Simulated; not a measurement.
# CsClO4, r2SCAN: a self-consistent calculation at fixed positions

Program: an electronic-structure code (development build), plane waves with its own PAW datasets. The cell matches entry 1010572 of the Crystallography Open Database, at 0.993 times its volume per atom.

## Input

Lengths are in Å, energies in eV and positions fractional. Keys for the starting density, mixing and convergence are left out.

```yaml
crystal:
  lattice:
    - [0.0, 3.9707, 3.9707]
    - [3.9707, 0.0, 3.9707]
    - [3.9707, 3.9707, 0.0]
  atoms:
    - { symbol: Cs, position: [0.5, 0.5, 0.5] }
    - { symbol: Cl, position: [0.0, 0.0, 0.0] }
    - { symbol: O, position: [0.127, 0.127, 0.127] }
    - { symbol: O, position: [0.619, 0.127, 0.127] }
    - { symbol: O, position: [0.127, 0.127, 0.619] }
    - { symbol: O, position: [0.127, 0.619, 0.127] }
kpoints:
  mp_grid: { grid: [4, 4, 4], shift: [0.0, 0.0, 0.0] }
magnetization:
  spin_polarized: false
scf:
  occupations: { method: fermi_dirac }
  lower_state_search: "off"
hamiltonian:
  pseudopotentials: { kind: paw }
  xc: r2scan
basis:
  ecutwfc: 500
```

## Result

- Free energy: -9033.2381 eV per cell, -1505.5397 eV per atom (its zero depends on the PAW datasets)
- Energy extrapolated to zero smearing: -9033.2376 eV per cell
- Valence electrons: 40
- k-points at the start of the run: 8
- Spin: not polarised

Electrons near each atom are the smooth valence density's integral over a sphere (radii in Å: Cs 1.40, Cl 1.28, O 0.95). The spheres may overlap, only waves up to 11 Å⁻¹ are summed, and the values aren't ionic charges.

| Atom | Electrons |
|---|---|
| Cs 1 | 6.68 |
| Cl 2 | 6.98 |
| O 3 | 5.47 |
| O 4 | 5.47 |
| O 5 | 5.47 |
| O 6 | 5.47 |

Long-wave Fourier components of the smooth valence density, as its integral over the cell times exp(-iG·r), in electrons:

| h k l | d, Å | Re | Im |
|---|---|---|---|
| 0 0 1 | 4.585 | 6.49 | -7.75 |
| 0 1 0 | 4.585 | 6.49 | -7.75 |
| 1 0 0 | 4.585 | 6.49 | -7.75 |
| 1 1 1 | 4.585 | 6.49 | 7.75 |
| 0 1 1 | 3.971 | 8.42 | 0.00 |
| 1 0 1 | 3.971 | 8.42 | 0.00 |
| 1 1 0 | 3.971 | 8.42 | 0.00 |
| 0 1 -1 | 2.808 | 5.07 | 0.00 |
| 1 0 -1 | 2.808 | 5.07 | 0.00 |
| 1 1 2 | 2.808 | 5.07 | 0.00 |
| 1 2 1 | 2.808 | 5.07 | 0.00 |
| 1 -1 0 | 2.808 | 5.07 | 0.00 |
| 2 1 1 | 2.808 | 5.07 | 0.00 |
| 0 1 2 | 2.394 | -4.79 | -5.21 |

This state isn't known to be the ground state.
